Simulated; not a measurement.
# Li4Fe2Bi2, r2SCAN: a self-consistent calculation at fixed positions

Program: an electronic-structure code (development build), plane waves with its own PAW datasets. The cell is a known structure type with other elements put in, at an estimated volume. It was generated, and needn't be a real material.

## Input

Lengths are in Å, energies in eV and positions fractional. Keys for the starting density, mixing and convergence are left out.

```yaml
crystal:
  lattice:
    - [4.69482608, 0.0, 0.0]
    - [-2.34741253, 4.06583855, 0.0]
    - [0.0, 0.0, 9.34463263]
  atoms:
    - { symbol: Li, position: [0.3333, 0.6667, 0.5808] }
    - { symbol: Li, position: [0.6666, 0.3333, 0.0808] }
    - { symbol: Li, position: [0.3333, 0.6667, 0.9192] }
    - { symbol: Li, position: [0.6667, 0.3334, 0.4192] }
    - { symbol: Fe, position: [0.0, 0.0, 0.25], spin: 4.0 }
    - { symbol: Fe, position: [0.0, 0.0, 0.75], spin: 4.0 }
    - { symbol: Bi, position: [0.3333, 0.6667, 0.25] }
    - { symbol: Bi, position: [0.6666, 0.3333, 0.75] }
kpoints:
  mp_grid: { grid: [5, 5, 2], shift: [0.0, 0.0, 0.0] }
magnetization:
  spin_polarized: true
scf:
  occupations: { method: fermi_dirac }
hamiltonian:
  pseudopotentials: { kind: paw }
  xc: r2scan
basis:
  ecutwfc: 500
```

## Result

- Free energy: -34614.2761 eV per cell, -4326.7845 eV per atom (its zero depends on the PAW datasets)
- Energy extrapolated to zero smearing: -34614.2417 eV per cell
- Valence electrons: 74
- k-points at the start of the run: 26
- Spin: collinear
- Total spin moment of the cell: about 6.0 μB

Electrons near each atom are the smooth valence density's integral over a sphere (radii in Å: Li 1.40, Fe 1.40, Bi 1.40). The spheres may overlap, only waves up to 11 Å⁻¹ are summed, and the values aren't ionic charges. The spin moments are the program's own, from other spheres that don't overlap.

| Atom | Electrons | Spin moment, μB |
|---|---|---|
| Li 1 | 2.46 | -0.01 |
| Li 2 | 2.46 | -0.01 |
| Li 3 | 2.46 | -0.01 |
| Li 4 | 2.46 | -0.01 |
| Fe 5 | 15.21 | 2.94 |
| Fe 6 | 15.21 | 2.94 |
| Bi 7 | 13.05 | -0.01 |
| Bi 8 | 13.05 | -0.01 |

Long-wave Fourier components of the smooth valence density, as its integral over the cell times exp(-iG·r), in electrons:

| h k l | d, Å | Re | Im |
|---|---|---|---|
| 0 0 2 | 4.672 | -45.2 | 0.00 |
| 1 0 0 | 4.066 | 11.7 | -0.03 |
| 0 1 0 | 4.066 | 11.7 | 0.00 |
| 1 -1 0 | 4.066 | 11.7 | -0.03 |
| 1 0 1 | 3.728 | -13.4 | 0.00 |
| 1 0 -1 | 3.728 | 13.4 | 0.00 |
| 0 1 1 | 3.728 | 13.5 | 0.00 |
| 0 1 -1 | 3.728 | -13.5 | 0.00 |
| 1 -1 1 | 3.728 | 13.4 | 0.00 |
| 1 -1 -1 | 3.728 | -13.4 | 0.00 |
| 1 0 2 | 3.067 | -16.8 | 0.04 |
| 1 0 -2 | 3.067 | -16.8 | 0.03 |
| 0 1 2 | 3.067 | -16.8 | 0.00 |
| 0 1 -2 | 3.067 | -16.8 | 0.00 |

This state isn't known to be the ground state.
